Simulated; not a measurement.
# Ir4Cd2, PBEsol: a self-consistent calculation at fixed positions

Program: an electronic-structure code (development build), plane waves with its own PAW datasets. The cell is a known structure type with other elements put in, then strained and with its atoms displaced. It was generated, and needn't be a real material.

## Input

Lengths are in Å, energies in eV and positions fractional. Keys for the starting density, mixing and convergence are left out.

```yaml
crystal:
  lattice:
    - [-0.039967, 3.777237, 3.795487]
    - [3.722211, 0.019567, 3.735954]
    - [3.664658, 3.660151, 0.077119]
  atoms:
    - { symbol: Ir, position: [0.630252, 0.636056, 0.622818] }
    - { symbol: Ir, position: [0.157372, 0.575077, 0.637786] }
    - { symbol: Ir, position: [0.674692, 0.621432, 0.12705] }
    - { symbol: Ir, position: [0.584408, 0.159479, 0.659131] }
    - { symbol: Cd, position: [0.045134, 0.105121, 0.858535] }
    - { symbol: Cd, position: [0.25867, 0.272731, 0.215913] }
kpoints:
  mp_grid: { grid: [4, 4, 4], shift: [0.5, 0.0, 0.0] }
magnetization:
  spin_polarized: false
scf:
  occupations: { method: fermi_dirac, width: 0.018 }
  lower_state_search: "off"
hamiltonian:
  pseudopotentials: { kind: paw }
  xc: pbesol
basis:
  ecutwfc: 420
```

## Result

- Free energy: -63560.2499 eV per cell, -10593.3750 eV per atom (its zero depends on the PAW datasets)
- Energy extrapolated to zero smearing: -63560.2474 eV per cell
- Valence electrons: 108
- k-points at the start of the run: 32
- Spin: not polarised

Electrons near each atom are the smooth valence density's integral over a sphere (radii in Å: Ir 1.40, Cd 1.40). The spheres may overlap, only waves up to 11 Å⁻¹ are summed, and the values aren't ionic charges.

| Atom | Electrons |
|---|---|
| Ir 1 | 16.15 |
| Ir 2 | 16.46 |
| Ir 3 | 16.14 |
| Ir 4 | 16.41 |
| Cd 5 | 19.05 |
| Cd 6 | 18.82 |

Long-wave Fourier components of the smooth valence density, as its integral over the cell times exp(-iG·r), in electrons:

| h k l | d, Å | Re | Im |
|---|---|---|---|
| 1 0 0 | 4.374 | -4.20 | -4.00 |
| 1 1 1 | 4.312 | -5.08 | 0.80 |
| 0 1 0 | 4.282 | -11.9 | -12.3 |
| 0 0 1 | 4.194 | -1.84 | 16.9 |
| 1 1 0 | 3.725 | -12.4 | -8.85 |
| 0 1 1 | 3.712 | 6.57 | 1.57 |
| 1 0 1 | 3.706 | 4.85 | 5.13 |
| 2 1 1 | 2.677 | 22.4 | -6.31 |
| 1 -1 0 | 2.658 | 25.1 | 3.42 |
| 1 2 1 | 2.637 | 21.1 | -4.30 |
| 1 0 -1 | 2.623 | 15.7 | -7.35 |
| 1 1 2 | 2.589 | 19.4 | 11.3 |
| 0 1 -1 | 2.580 | 10.6 | -13.8 |
| 2 0 1 | 2.275 | 17.3 | 25.9 |

This state isn't known to be the ground state.
